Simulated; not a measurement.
# AgLu, a composed functional: a self-consistent calculation at fixed positions

Program: an electronic-structure code (development build), plane waves with its own PAW datasets. The cell is a known structure type with other elements put in, at an estimated volume. It was generated, and needn't be a real material.

## Input

Lengths are in Å, energies in eV and positions fractional. Keys for the starting density, mixing and convergence are left out.

```yaml
crystal:
  lattice:
    - [3.51162, 0.0, 0.0]
    - [0.0, 3.51162, 0.0]
    - [0.0, 0.0, 3.51162]
  atoms:
    - { symbol: Ag, position: [0.0, 0.0, 0.0] }
    - { symbol: Lu, position: [0.5, 0.5, 0.5] }
kpoints:
  mp_grid: { grid: [5, 5, 5], shift: [0.5, 0.5, 0.5] }
magnetization:
  spin_polarized: false
scf:
  occupations: { method: fermi_dirac, width: 0.025 }
  lower_state_search: "off"
hamiltonian:
  pseudopotentials: { kind: paw }
  xc: { exchange: r2scan, correlation: pbe }
basis:
  ecutwfc: 500
```

## Result

- Free energy: -22345.3704 eV per cell, -11172.6852 eV per atom (its zero depends on the PAW datasets)
- Energy extrapolated to zero smearing: -22345.3668 eV per cell
- Valence electrons: 44
- k-points at the start of the run: 10
- Spin: not polarised

Electrons near each atom are the smooth valence density's integral over a sphere (radii in Å: Ag 1.40, Lu 1.40). The spheres may overlap, only waves up to 11 Å⁻¹ are summed, and the values aren't ionic charges.

| Atom | Electrons |
|---|---|
| Ag 1 | 18.20 |
| Lu 2 | 22.82 |

Long-wave Fourier components of the smooth valence density, as its integral over the cell times exp(-iG·r), in electrons:

| h k l | d, Å | Re | Im |
|---|---|---|---|
| 0 0 1 | 3.512 | -4.60 | 0.00 |
| 0 1 0 | 3.512 | -4.60 | 0.00 |
| 1 0 0 | 3.512 | -4.60 | 0.00 |
| 0 1 1 | 2.483 | 25.9 | 0.00 |
| 0 1 -1 | 2.483 | 25.9 | 0.00 |
| 1 0 1 | 2.483 | 25.9 | 0.00 |
| 1 0 -1 | 2.483 | 25.9 | 0.00 |
| 1 1 0 | 2.483 | 25.9 | 0.00 |
| 1 -1 0 | 2.483 | 25.9 | 0.00 |
| 1 1 1 | 2.027 | -4.41 | 0.00 |
| 1 1 -1 | 2.027 | -4.41 | 0.00 |
| 1 -1 1 | 2.027 | -4.41 | 0.00 |
| 1 -1 -1 | 2.027 | -4.41 | 0.00 |
| 0 0 2 | 1.756 | 17.6 | 0.00 |

This state isn't known to be the ground state.
